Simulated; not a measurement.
# O6Co2Sr4Cl2, PBE: a self-consistent calculation at fixed positions

Program: an electronic-structure code (development build), plane waves with its own PAW datasets. The cell is a slab in vacuum. It was generated, and needn't be a real material.

## Input

Lengths are in Å, energies in eV and positions fractional. Keys for the starting density, mixing and convergence are left out.

```yaml
crystal:
  lattice:
    - [14.912809, 0.0, 0.0]
    - [-0.060738, -5.427427, 0.0]
    - [0.0, 0.0, 12.235609]
  atoms:
    - { symbol: O, position: [0.066139, 0.088394, 0.050608] }
    - { symbol: O, position: [0.920486, 0.623515, 0.058406] }
    - { symbol: Co, position: [0.203393, 0.117371, 0.057046] }
    - { symbol: Co, position: [0.786532, 0.625747, 0.066122] }
    - { symbol: Sr, position: [0.345713, 0.611347, 0.058841] }
    - { symbol: Sr, position: [0.664027, 0.105523, 0.052229] }
    - { symbol: Sr, position: [0.096056, 0.60108, 0.055536] }
    - { symbol: Sr, position: [0.894681, 0.115876, 0.055317] }
    - { symbol: Cl, position: [0.426624, 0.097222, 0.05996] }
    - { symbol: Cl, position: [0.569142, 0.619162, 0.059927] }
    - { symbol: O, position: [0.228674, 0.339127, 0.169269] }
    - { symbol: O, position: [0.230822, 0.83984, 0.167962] }
    - { symbol: O, position: [0.771657, 0.848354, 0.175793] }
    - { symbol: O, position: [0.772392, 0.35365, 0.172676] }
kpoints:
  mp_grid: { grid: [2, 4, 1], shift: [0.5, 0.5, 0.0] }
magnetization:
  spin_polarized: false
scf:
  occupations: { method: fermi_dirac }
  lower_state_search: "off"
hamiltonian:
  pseudopotentials: { kind: paw }
  xc: pbe
basis:
  ecutwfc: 420
```

## Result

- Free energy: -29993.2956 eV per cell, -2142.3783 eV per atom (its zero depends on the PAW datasets)
- Energy extrapolated to zero smearing: -29993.0678 eV per cell
- Valence electrons: 124
- k-points at the start of the run: 4
- Spin: not polarised

Electrons near each atom are the smooth valence density's integral over a sphere (radii in Å: O 0.95, Co 1.39, Sr 1.40, Cl 1.28). The spheres may overlap, only waves up to 11 Å⁻¹ are summed, and the values aren't ionic charges.

| Atom | Electrons |
|---|---|
| O 1 | 5.49 |
| O 2 | 5.49 |
| Co 3 | 16.57 |
| Co 4 | 16.81 |
| Sr 5 | 7.98 |
| Sr 6 | 7.99 |
| Sr 7 | 7.98 |
| Sr 8 | 8.01 |
| Cl 9 | 6.20 |
| Cl 10 | 6.19 |
| O 11 | 5.42 |
| O 12 | 5.40 |
| O 13 | 5.45 |
| O 14 | 5.42 |

Long-wave Fourier components of the smooth valence density, as its integral over the cell times exp(-iG·r), in electrons:

| h k l | d, Å | Re | Im |
|---|---|---|---|
| 1 0 0 | 14.912 | 15.2 | 1.28 |
| 0 0 1 | 12.236 | 101 | -55.8 |
| 1 0 1 | 9.459 | 13.9 | -6.24 |
| 1 0 -1 | 9.459 | 11.4 | 7.28 |
| 2 0 0 | 7.456 | -37.1 | 0.05 |
| 2 0 1 | 6.367 | -22.3 | 25.1 |
| 2 0 -1 | 6.367 | -24.3 | -26.1 |
| 0 0 2 | 6.118 | 51.3 | -76.5 |
| 1 0 2 | 5.660 | 8.55 | -10.5 |
| 1 0 -2 | 5.660 | 6.03 | 9.01 |
| 0 1 0 | 5.427 | 1.51 | 1.99 |
| 1 -1 0 | 5.119 | 14.6 | -12.3 |
| 1 1 0 | 5.082 | -12.8 | -14.3 |
| 3 0 0 | 4.971 | -20.7 | -3.32 |

This state isn't known to be the ground state.
